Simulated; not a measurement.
# F4O4K2Fe2, r2SCAN +U: a self-consistent calculation at fixed positions

Program: an electronic-structure code (development build), plane waves with its own PAW datasets. The cell is a known structure type with other elements put in, at an estimated volume. It was generated, and needn't be a real material.

## Input

Lengths are in Å, energies in eV and positions fractional. Keys for the starting density, mixing and convergence are left out.

```yaml
crystal:
  lattice:
    - [1.23198705, -1.68021394, -3.36783439]
    - [5.13302783, 5.84717743, -3.36783439]
    - [6.36501488, 0.0, 0.0]
  atoms:
    - { symbol: F, position: [0.466, 0.178, 0.89] }
    - { symbol: F, position: [0.966, 0.678, 0.39] }
    - { symbol: F, position: [0.034, 0.322, 0.61] }
    - { symbol: F, position: [0.534, 0.822, 0.11] }
    - { symbol: O, position: [0.347, 0.551, 0.755] }
    - { symbol: O, position: [0.847, 0.051, 0.255] }
    - { symbol: O, position: [0.153, 0.949, 0.745] }
    - { symbol: O, position: [0.653, 0.449, 0.245] }
    - { symbol: K, position: [0.25, 0.25, 0.25] }
    - { symbol: K, position: [0.75, 0.75, 0.75] }
    - { symbol: Fe, position: [0.0, 0.0, 0.0], spin: 4.0 }
    - { symbol: Fe, position: [0.5, 0.5, 0.5], spin: 4.0 }
kpoints:
  mp_grid: { grid: [5, 3, 4], shift: [0.5, 0.0, 0.5] }
magnetization:
  spin_polarized: true
scf:
  occupations: { method: fermi_dirac, width: 0.0374 }
hamiltonian:
  pseudopotentials: { kind: paw }
  xc: r2scan
  hubbard:
    projectors: all-electron-ortho-atomic
    sites: [{ species: Fe, l: d, u: 3.74, j: 0.6 }]
basis:
  ecutwfc: 500
```

## Result

- Free energy: -17561.9277 eV per cell, -1463.4940 eV per atom (its zero depends on the PAW datasets)
- Energy extrapolated to zero smearing: -17561.9277 eV per cell
- Valence electrons: 102
- k-points at the start of the run: 30 (the crystal's symmetry wasn't imposed)
- Spin: collinear
- Total spin moment of the cell: about 6.0 μB

Electrons near each atom are the smooth valence density's integral over a sphere (radii in Å: F 0.96, O 0.95, K 1.40, Fe 1.40). The spheres may overlap, only waves up to 11 Å⁻¹ are summed, and the values aren't ionic charges. The spin moments are the program's own, from other spheres that don't overlap.

| Atom | Electrons | Spin moment, μB |
|---|---|---|
| F 1 | 6.71 | 0.09 |
| F 2 | 6.71 | 0.09 |
| F 3 | 6.71 | 0.09 |
| F 4 | 6.71 | 0.09 |
| O 5 | 5.49 | -0.60 |
| O 6 | 5.49 | -0.60 |
| O 7 | 5.49 | -0.60 |
| O 8 | 5.49 | -0.60 |
| K 9 | 7.96 | -0.02 |
| K 10 | 7.96 | -0.02 |
| Fe 11 | 15.54 | 3.84 |
| Fe 12 | 15.54 | 3.84 |

Long-wave Fourier components of the smooth valence density, as its integral over the cell times exp(-iG·r), in electrons:

| h k l | d, Å | Re | Im |
|---|---|---|---|
| 0 1 1 | 5.940 | 29.7 | 0.00 |
| 1 1 0 | 3.368 | 12.9 | 0.16 |
| 1 0 1 | 3.368 | 12.9 | 0.00 |
| 0 2 0 | 3.368 | 12.9 | 0.16 |
| 1 2 1 | 3.201 | 33.5 | -0.33 |
| 1 -1 0 | 3.201 | 33.4 | 0.00 |
| 0 1 -1 | 3.201 | 33.5 | -0.33 |
| 0 2 2 | 2.970 | 33.0 | 0.00 |
| 1 1 2 | 2.718 | -2.23 | 0.00 |
| 1 0 -1 | 2.718 | -2.25 | 0.23 |
| 0 3 1 | 2.718 | -2.25 | 0.23 |
| 1 -2 -1 | 2.471 | -0.03 | 0.00 |
| 1 2 3 | 2.044 | -8.27 | 0.00 |
| 1 -1 -2 | 2.044 | -8.28 | -0.27 |

This state isn't known to be the ground state.
